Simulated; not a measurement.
# Ge8P8, a composed functional: a self-consistent calculation at fixed positions

Program: an electronic-structure code (development build), plane waves with its own PAW datasets. The cell is a known structure type with other elements put in, at an estimated volume. It was generated, and needn't be a real material.

## Input

Lengths are in Å, energies in eV and positions fractional. Keys for the starting density, mixing and convergence are left out.

```yaml
crystal:
  lattice:
    - [0.0, 0.0, 6.16202]
    - [5.201069, -5.201069, 3.08101]
    - [5.201069, 5.201069, -3.08101]
  atoms:
    - { symbol: Ge, position: [0.5556, 0.1592, 0.0556] }
    - { symbol: Ge, position: [0.2148, 0.4444, 0.1592] }
    - { symbol: Ge, position: [0.1592, 0.3408, 0.4444] }
    - { symbol: Ge, position: [0.0, 0.0556, 0.3408] }
    - { symbol: Ge, position: [0.4444, 0.8408, 0.9444] }
    - { symbol: Ge, position: [0.7852, 0.5556, 0.8408] }
    - { symbol: Ge, position: [0.8408, 0.6592, 0.5556] }
    - { symbol: Ge, position: [0.0, 0.9444, 0.6592] }
    - { symbol: P, position: [0.957, 0.195, 0.957] }
    - { symbol: P, position: [0.652, 0.543, 0.195] }
    - { symbol: P, position: [0.695, 0.305, 0.543] }
    - { symbol: P, position: [0.5, 0.957, 0.305] }
    - { symbol: P, position: [0.043, 0.805, 0.043] }
    - { symbol: P, position: [0.348, 0.457, 0.805] }
    - { symbol: P, position: [0.305, 0.695, 0.457] }
    - { symbol: P, position: [0.5, 0.043, 0.695] }
kpoints:
  mp_grid: { grid: [4, 3, 3], shift: [0.0, 0.5, 0.5] }
magnetization:
  spin_polarized: false
scf:
  occupations: { method: fermi_dirac, width: 0.0212 }
  lower_state_search: "off"
hamiltonian:
  pseudopotentials: { kind: paw }
  xc: { exchange: r2scan, correlation: pbesol }
basis:
  ecutwfc: 500
```

## Result

- Free energy: -40542.5502 eV per cell, -2533.9094 eV per atom (its zero depends on the PAW datasets)
- Energy extrapolated to zero smearing: -40542.5424 eV per cell
- Valence electrons: 152
- k-points at the start of the run: 19
- Spin: not polarised

Electrons near each atom are the smooth valence density's integral over a sphere (radii in Å: Ge 1.40, P 1.39). The spheres may overlap, only waves up to 11 Å⁻¹ are summed, and the values aren't ionic charges.

| Atom | Electrons |
|---|---|
| Ge 1 | 12.64 |
| Ge 2 | 12.63 |
| Ge 3 | 12.63 |
| Ge 4 | 12.63 |
| Ge 5 | 12.64 |
| Ge 6 | 12.63 |
| Ge 7 | 12.63 |
| Ge 8 | 12.63 |
| P 9 | 4.01 |
| P 10 | 4.01 |
| P 11 | 4.01 |
| P 12 | 4.01 |
| P 13 | 4.01 |
| P 14 | 4.01 |
| P 15 | 4.01 |
| P 16 | 4.01 |

Long-wave Fourier components of the smooth valence density, as its integral over the cell times exp(-iG·r), in electrons:

| h k l | d, Å | Re | Im |
|---|---|---|---|
| 1 0 0 | 5.302 | 13.0 | 0.00 |
| 1 0 -1 | 5.302 | -13.0 | 0.00 |
| 1 1 0 | 5.302 | -13.0 | 0.00 |
| 1 1 -1 | 5.302 | -13.0 | 0.00 |
| 0 1 1 | 5.201 | -20.6 | 0.00 |
| 0 1 -1 | 5.201 | 20.6 | 0.00 |
| 1 0 1 | 3.713 | -50.6 | 0.00 |
| 1 0 -2 | 3.713 | -10.3 | 0.00 |
| 1 1 1 | 3.713 | 10.3 | 0.00 |
| 1 1 -2 | 3.713 | -50.7 | 0.00 |
| 1 2 0 | 3.713 | 50.6 | 0.00 |
| 1 2 -1 | 3.713 | 10.3 | 0.00 |
| 1 -1 0 | 3.713 | 10.3 | 0.00 |
| 1 -1 -1 | 3.713 | -50.6 | 0.00 |

This state isn't known to be the ground state.
